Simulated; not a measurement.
# I2O4Sr2Bi2, PBE: a self-consistent calculation at fixed positions

Program: an electronic-structure code (development build), plane waves with its own PAW datasets. The cell matches entry 1533335 of the Crystallography Open Database, at 0.984 times its volume per atom.

## Input

Lengths are in Å, energies in eV and positions fractional. Keys for the starting density, mixing and convergence are left out.

```yaml
crystal:
  lattice:
    - [5.841324, 0.0, 0.0]
    - [2.920662, -6.731504, 0.0]
    - [0.0, 0.0, -5.706042]
  atoms:
    - { symbol: I, position: [0.7445, 0.511, 0.75] }
    - { symbol: I, position: [0.2555, 0.489, 0.25] }
    - { symbol: O, position: [0.247, 0.0, 0.0] }
    - { symbol: O, position: [0.753, 0.0, 0.5] }
    - { symbol: O, position: [0.753, 0.0, 0.0] }
    - { symbol: O, position: [0.247, 0.0, 0.5] }
    - { symbol: Sr, position: [0.405, 0.19, 0.75] }
    - { symbol: Sr, position: [0.595, 0.81, 0.25] }
    - { symbol: Bi, position: [0.0739, 0.8522, 0.75] }
    - { symbol: Bi, position: [0.9261, 0.1478, 0.25] }
kpoints:
  mp_grid: { grid: [4, 3, 3], shift: [0.0, 0.0, 0.0] }
magnetization:
  spin_polarized: false
scf:
  occupations: { method: fermi_dirac }
  lower_state_search: "off"
hamiltonian:
  pseudopotentials: { kind: paw }
  xc: pbe
basis:
  ecutwfc: 420
```

## Result

- Free energy: -49185.2398 eV per cell, -4918.5240 eV per atom (its zero depends on the PAW datasets)
- Energy extrapolated to zero smearing: -49185.2398 eV per cell
- Valence electrons: 108
- k-points at the start of the run: 14
- Spin: not polarised

Electrons near each atom are the smooth valence density's integral over a sphere (radii in Å: I 1.40, O 0.95, Sr 1.40, Bi 1.40). The spheres may overlap, only waves up to 11 Å⁻¹ are summed, and the values aren't ionic charges.

| Atom | Electrons |
|---|---|
| I 1 | 15.15 |
| I 2 | 15.15 |
| O 3 | 5.66 |
| O 4 | 5.66 |
| O 5 | 5.66 |
| O 6 | 5.66 |
| Sr 7 | 8.15 |
| Sr 8 | 8.15 |
| Bi 9 | 12.72 |
| Bi 10 | 12.72 |

Long-wave Fourier components of the smooth valence density, as its integral over the cell times exp(-iG·r), in electrons:

| h k l | d, Å | Re | Im |
|---|---|---|---|
| 0 1 0 | 6.731 | 14.2 | 0.00 |
| 1 0 0 | 5.359 | 8.08 | 0.00 |
| 1 1 0 | 5.359 | 8.08 | 0.00 |
| 0 1 1 | 4.353 | -6.53 | 0.00 |
| 0 1 -1 | 4.353 | 6.53 | 0.00 |
| 1 0 1 | 3.906 | -8.95 | 0.00 |
| 1 0 -1 | 3.906 | 8.95 | 0.00 |
| 1 1 1 | 3.906 | 8.95 | 0.00 |
| 1 1 -1 | 3.906 | -8.95 | 0.00 |
| 1 2 0 | 3.559 | 8.23 | 0.00 |
| 1 -1 0 | 3.559 | 8.23 | 0.00 |
| 0 2 0 | 3.366 | 28.6 | 0.00 |
| 1 2 1 | 3.020 | -45.1 | 0.00 |
| 1 2 -1 | 3.020 | 45.1 | 0.00 |

This state isn't known to be the ground state.
